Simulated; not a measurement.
# KHSiGa, PBE: a self-consistent calculation at fixed positions

Program: an electronic-structure code (development build), plane waves with its own PAW datasets. The cell is a known structure type with other elements put in, then strained and with its atoms displaced. It was generated, and needn't be a real material.

## Input

Lengths are in Å, energies in eV and positions fractional. Keys for the starting density, mixing and convergence are left out.

```yaml
crystal:
  lattice:
    - [4.307975, -0.022594, 0.002272]
    - [-2.173554, 3.715285, 0.052984]
    - [0.002784, 0.076568, 5.145242]
  atoms:
    - { symbol: K, position: [0.998041, 0.996677, 0.007394] }
    - { symbol: H, position: [0.661717, 0.331273, 0.873444] }
    - { symbol: Si, position: [0.336397, 0.659682, 0.459948] }
    - { symbol: Ga, position: [0.67143, 0.332639, 0.539312] }
kpoints:
  mp_grid: { grid: [5, 5, 4], shift: [0.5, 0.0, 0.0] }
magnetization:
  spin_polarized: false
scf:
  occupations: { method: fermi_dirac }
  lower_state_search: "off"
hamiltonian:
  pseudopotentials: { kind: paw }
  xc: pbe
basis:
  ecutwfc: 420
```

## Result

- Free energy: -5972.2106 eV per cell, -1493.0527 eV per atom (its zero depends on the PAW datasets)
- Energy extrapolated to zero smearing: -5972.1670 eV per cell
- Valence electrons: 27
- k-points at the start of the run: 51
- Spin: not polarised

Electrons near each atom are the smooth valence density's integral over a sphere (radii in Å: K 1.40, H 0.66, Si 1.40, Ga 1.40). The spheres may overlap, only waves up to 11 Å⁻¹ are summed, and the values aren't ionic charges.

| Atom | Electrons |
|---|---|
| K 1 | 7.88 |
| H 2 | 0.65 |
| Si 3 | 3.18 |
| Ga 4 | 12.17 |

Long-wave Fourier components of the smooth valence density, as its integral over the cell times exp(-iG·r), in electrons:

| h k l | d, Å | Re | Im |
|---|---|---|---|
| 0 0 1 | 5.144 | -5.77 | 2.40 |
| 1 -1 0 | 3.741 | -0.57 | -7.76 |
| 1 0 0 | 3.707 | -0.16 | 8.15 |
| 0 1 0 | 3.703 | -0.39 | -7.87 |
| 0 1 1 | 3.048 | 12.5 | 5.01 |
| 1 -1 -1 | 3.045 | 7.44 | 7.64 |
| 1 0 1 | 3.030 | 6.92 | -7.82 |
| 1 -1 1 | 3.006 | 12.5 | 4.52 |
| 1 0 -1 | 2.985 | 12.0 | -4.96 |
| 0 1 -1 | 2.964 | 7.03 | 7.87 |
| 0 0 2 | 2.572 | 12.1 | -3.32 |
| 2 -1 0 | 2.154 | 11.2 | -0.44 |
| 1 -2 0 | 2.151 | 11.2 | -0.39 |
| 0 1 2 | 2.142 | -2.54 | -4.25 |

This state isn't known to be the ground state.
